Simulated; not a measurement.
# Mn8Br16, RPBE: a self-consistent calculation at fixed positions

Program: an electronic-structure code (development build), plane waves with its own PAW datasets. The cell is disordered. It was generated, and needn't be a real material.

## Input

Lengths are in Å, energies in eV and positions fractional. Keys for the starting density, mixing and convergence are left out.

```yaml
crystal:
  lattice:
    - [6.702603, 0.873404, -0.313321]
    - [-0.295656, 10.739567, -1.239263]
    - [0.735056, 2.047459, 8.409362]
  atoms:
    - { symbol: Mn, position: [0.950719, 0.377955, 0.675433] }
    - { symbol: Mn, position: [0.344675, 0.390587, 0.916818] }
    - { symbol: Mn, position: [0.52936, 0.972988, 0.944626] }
    - { symbol: Mn, position: [0.558694, 0.708157, 0.148802] }
    - { symbol: Mn, position: [0.184576, 0.965419, 0.395364] }
    - { symbol: Mn, position: [0.101521, 0.640681, 0.574188] }
    - { symbol: Mn, position: [0.880072, 0.375796, 0.036429] }
    - { symbol: Mn, position: [0.508118, 0.756929, 0.537375] }
    - { symbol: Br, position: [0.814389, 0.822094, 0.74176] }
    - { symbol: Br, position: [0.047622, 0.623096, 0.924769] }
    - { symbol: Br, position: [0.822034, 0.159049, 0.402611] }
    - { symbol: Br, position: [0.850721, 0.09194, 0.733067] }
    - { symbol: Br, position: [0.153259, 0.531732, 0.238852] }
    - { symbol: Br, position: [0.515141, 0.027142, 0.586689] }
    - { symbol: Br, position: [0.770296, 0.54651, 0.411335] }
    - { symbol: Br, position: [0.935297, 0.774382, 0.28143] }
    - { symbol: Br, position: [0.197455, 0.160787, 0.114077] }
    - { symbol: Br, position: [0.95925, 0.972278, 0.032866] }
    - { symbol: Br, position: [0.236099, 0.161675, 0.781809] }
    - { symbol: Br, position: [0.551443, 0.371525, 0.28725] }
    - { symbol: Br, position: [0.619328, 0.977576, 0.27371] }
    - { symbol: Br, position: [0.554543, 0.292535, 0.620294] }
    - { symbol: Br, position: [0.183046, 0.277662, 0.398599] }
    - { symbol: Br, position: [0.222267, 0.851095, 0.794714] }
kpoints:
  mp_grid: { grid: [3, 2, 2], shift: [0.0, 0.5, 0.0] }
magnetization:
  spin_polarized: false
scf:
  occupations: { method: fermi_dirac }
  lower_state_search: "off"
hamiltonian:
  pseudopotentials: { kind: paw }
  xc: rpbe
basis:
  ecutwfc: 420
```

## Result

- Free energy: -75821.3942 eV per cell, -3159.2248 eV per atom (its zero depends on the PAW datasets)
- Energy extrapolated to zero smearing: -75819.9904 eV per cell
- Valence electrons: 232
- k-points at the start of the run: 6
- Spin: not polarised

Electrons near each atom are the smooth valence density's integral over a sphere (radii in Å: Mn 1.40, Br 1.40). The spheres may overlap, only waves up to 11 Å⁻¹ are summed, and the values aren't ionic charges.

| Atom | Electrons |
|---|---|
| Mn 1 | 13.69 |
| Mn 2 | 13.64 |
| Mn 3 | 13.70 |
| Mn 4 | 13.64 |
| Mn 5 | 13.65 |
| Mn 6 | 13.69 |
| Mn 7 | 13.67 |
| Mn 8 | 13.69 |
| Br 9 | 6.01 |
| Br 10 | 5.95 |
| Br 11 | 6.01 |
| Br 12 | 6.01 |
| Br 13 | 6.00 |
| Br 14 | 6.02 |
| Br 15 | 5.99 |
| Br 16 | 6.00 |
| Br 17 | 5.98 |
| Br 18 | 6.00 |
| Br 19 | 6.01 |
| Br 20 | 5.99 |
| Br 21 | 5.98 |
| Br 22 | 6.01 |
| Br 23 | 5.97 |
| Br 24 | 5.98 |

Long-wave Fourier components of the smooth valence density, as its integral over the cell times exp(-iG·r), in electrons:

| h k l | d, Å | Re | Im |
|---|---|---|---|
| 0 1 0 | 10.683 | 2.49 | 4.40 |
| 0 0 1 | 8.608 | -6.48 | 5.26 |
| 0 1 1 | 7.112 | 7.18 | -15.2 |
| 1 0 0 | 6.717 | 5.66 | -6.13 |
| 0 1 -1 | 6.357 | -13.2 | -13.3 |
| 1 1 0 | 5.958 | -23.5 | -15.8 |
| 1 0 1 | 5.449 | -1.30 | 11.2 |
| 1 -1 0 | 5.449 | -19.9 | 13.3 |
| 0 2 0 | 5.341 | 0.49 | 23.4 |
| 1 1 1 | 5.185 | -27.6 | -3.32 |
| 1 0 -1 | 5.154 | -12.6 | -3.95 |
| 0 2 1 | 4.791 | 5.16 | 16.7 |
| 1 1 -1 | 4.656 | 2.37 | 14.4 |
| 1 -1 -1 | 4.629 | 15.7 | 30.8 |

This state isn't known to be the ground state.
